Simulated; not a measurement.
# PdI2Cs2Si4, r2SCAN with spin-orbit coupling: a self-consistent calculation at fixed positions

Program: an electronic-structure code (development build), plane waves with its own PAW datasets. The cell is a known structure type with other elements put in, at an estimated volume. It was generated, and needn't be a real material.

## Input

Lengths are in Å, energies in eV and positions fractional. Keys for the starting density, mixing and convergence are left out.

```yaml
crystal:
  lattice:
    - [-3.963145, 3.963145, 4.241232]
    - [3.963145, -3.963145, 4.241232]
    - [3.963145, 3.963145, -4.241232]
  atoms:
    - { symbol: Pd, position: [0.0, 0.0, 0.0] }
    - { symbol: I, position: [0.34815, 0.34815, 0.0] }
    - { symbol: I, position: [0.65185, 0.65185, 0.0] }
    - { symbol: Cs, position: [0.75, 0.25, 0.5] }
    - { symbol: Cs, position: [0.25, 0.75, 0.5] }
    - { symbol: Si, position: [0.20356, 0.20356, 0.40712] }
    - { symbol: Si, position: [0.20356, 0.79644, 0.0] }
    - { symbol: Si, position: [0.79644, 0.79644, 0.59288] }
    - { symbol: Si, position: [0.79644, 0.20356, 0.0] }
kpoints:
  mp_grid: { grid: [3, 3, 3], shift: [0.5, 0.5, 0.5] }
magnetization:
  noncollinear: true
  spin_orbit: true
scf:
  occupations: { method: cold, width: 0.0828 }
hamiltonian:
  pseudopotentials: { kind: paw_fr }
  xc: r2scan
basis:
  ecutwfc: 500
```

## Result

- Free energy: -35905.7838 eV per cell, -3989.5315 eV per atom (its zero depends on the PAW datasets)
- Energy extrapolated to zero smearing: -35905.7833 eV per cell
- Valence electrons: 86
- k-points at the start of the run: 6
- Spin: spinor wavefunctions, with every site's spin moment under 0.01 μB

Electrons near each atom are the smooth valence density's integral over a sphere (radii in Å: Pd 1.40, I 1.40, Cs 1.40, Si 1.40). The spheres may overlap, only waves up to 11 Å⁻¹ are summed, and the values aren't ionic charges.

| Atom | Electrons |
|---|---|
| Pd 1 | 17.86 |
| I 2 | 15.14 |
| I 3 | 15.14 |
| Cs 4 | 6.71 |
| Cs 5 | 6.71 |
| Si 6 | 3.03 |
| Si 7 | 3.03 |
| Si 8 | 3.03 |
| Si 9 | 3.03 |

Long-wave Fourier components of the smooth valence density, as its integral over the cell times exp(-iG·r), in electrons:

| h k l | d, Å | Re | Im |
|---|---|---|---|
| 0 1 0 | 5.791 | 2.39 | 0.00 |
| 0 1 -1 | 5.791 | 2.39 | 0.00 |
| 1 0 0 | 5.791 | 2.39 | 0.00 |
| 1 0 -1 | 5.791 | 2.39 | 0.00 |
| 0 0 1 | 5.605 | 32.7 | 0.00 |
| 1 -1 0 | 5.605 | 32.7 | 0.00 |
| 1 1 -1 | 4.241 | 4.41 | 0.00 |
| 1 -1 1 | 3.963 | 41.5 | 0.00 |
| 1 -1 -1 | 3.963 | 41.5 | 0.00 |
| 0 2 -1 | 3.382 | 13.1 | 0.00 |
| 1 1 0 | 3.382 | 13.1 | 0.00 |
| 1 1 -2 | 3.382 | 13.1 | 0.00 |
| 2 0 -1 | 3.382 | 13.1 | 0.00 |
| 0 1 1 | 3.271 | -1.33 | 0.00 |

This state isn't known to be the ground state.
